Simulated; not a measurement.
# Tb2O4, PBEsol: a self-consistent calculation at fixed positions

Program: an electronic-structure code (development build), plane waves with its own PAW datasets. The cell is a known structure type with other elements put in, at an estimated volume. It was generated, and needn't be a real material.

## Input

Lengths are in Å, energies in eV and positions fractional. Keys for the starting density, mixing and convergence are left out.

```yaml
crystal:
  lattice:
    - [2.56508791, 2.56508791, 0.0]
    - [-2.56508791, 2.56508791, 0.0]
    - [0.0, 0.0, 5.13017582]
  atoms:
    - { symbol: Tb, position: [0.0, 0.0, 0.0], spin: 7.0 }
    - { symbol: Tb, position: [0.5, 0.5, 0.5], spin: -7.0 }
    - { symbol: O, position: [0.5, 0.0, 0.25] }
    - { symbol: O, position: [0.0, 0.5, 0.75] }
    - { symbol: O, position: [0.5, 0.0, 0.75] }
    - { symbol: O, position: [0.0, 0.5, 0.25] }
kpoints:
  mp_grid: { grid: [5, 5, 4], shift: [0.5, 0.5, 0.5] }
magnetization:
  spin_polarized: true
scf:
  occupations: { method: gaussian, width: 0.0318 }
hamiltonian:
  pseudopotentials: { kind: paw }
  xc: pbesol
basis:
  ecutwfc: 420
```

## Result

- Free energy: -21926.3816 eV per cell, -3654.3969 eV per atom (its zero depends on the PAW datasets)
- Energy extrapolated to zero smearing: -21926.3816 eV per cell
- Valence electrons: 62
- k-points at the start of the run: 12
- Spin: collinear
- Total spin moment of the cell: about 0.0 μB

Electrons near each atom are the smooth valence density's integral over a sphere (radii in Å: Tb 1.40, O 0.95). The spheres may overlap, only waves up to 11 Å⁻¹ are summed, and the values aren't ionic charges. The spin moments are the program's own, from other spheres that don't overlap.

| Atom | Electrons | Spin moment, μB |
|---|---|---|
| Tb 1 | 17.12 | 6.24 |
| Tb 2 | 17.12 | -6.24 |
| O 3 | 5.74 | 0.00 |
| O 4 | 5.74 | 0.00 |
| O 5 | 5.74 | 0.00 |
| O 6 | 5.74 | 0.00 |

Long-wave Fourier components of the smooth valence density, as its integral over the cell times exp(-iG·r), in electrons:

| h k l | d, Å | Re | Im |
|---|---|---|---|
| 0 1 1 | 2.962 | 22.7 | 0.00 |
| 0 1 -1 | 2.962 | 22.7 | 0.00 |
| 1 0 1 | 2.962 | 22.7 | 0.00 |
| 1 0 -1 | 2.962 | 22.7 | 0.00 |
| 0 0 2 | 2.565 | 3.85 | 0.00 |
| 1 1 0 | 2.565 | 3.86 | 0.00 |
| 1 -1 0 | 2.565 | 3.86 | 0.00 |
| 0 2 0 | 1.814 | 23.4 | 0.00 |
| 1 1 2 | 1.814 | 23.4 | 0.00 |
| 1 1 -2 | 1.814 | 23.4 | 0.00 |
| 1 -1 2 | 1.814 | 23.4 | 0.00 |
| 1 -1 -2 | 1.814 | 23.4 | 0.00 |
| 2 0 0 | 1.814 | 23.4 | 0.00 |
| 0 1 3 | 1.547 | 9.59 | 0.00 |

This state isn't known to be the ground state. An open f shell has many self-consistent states, and a run often ends in a higher one.
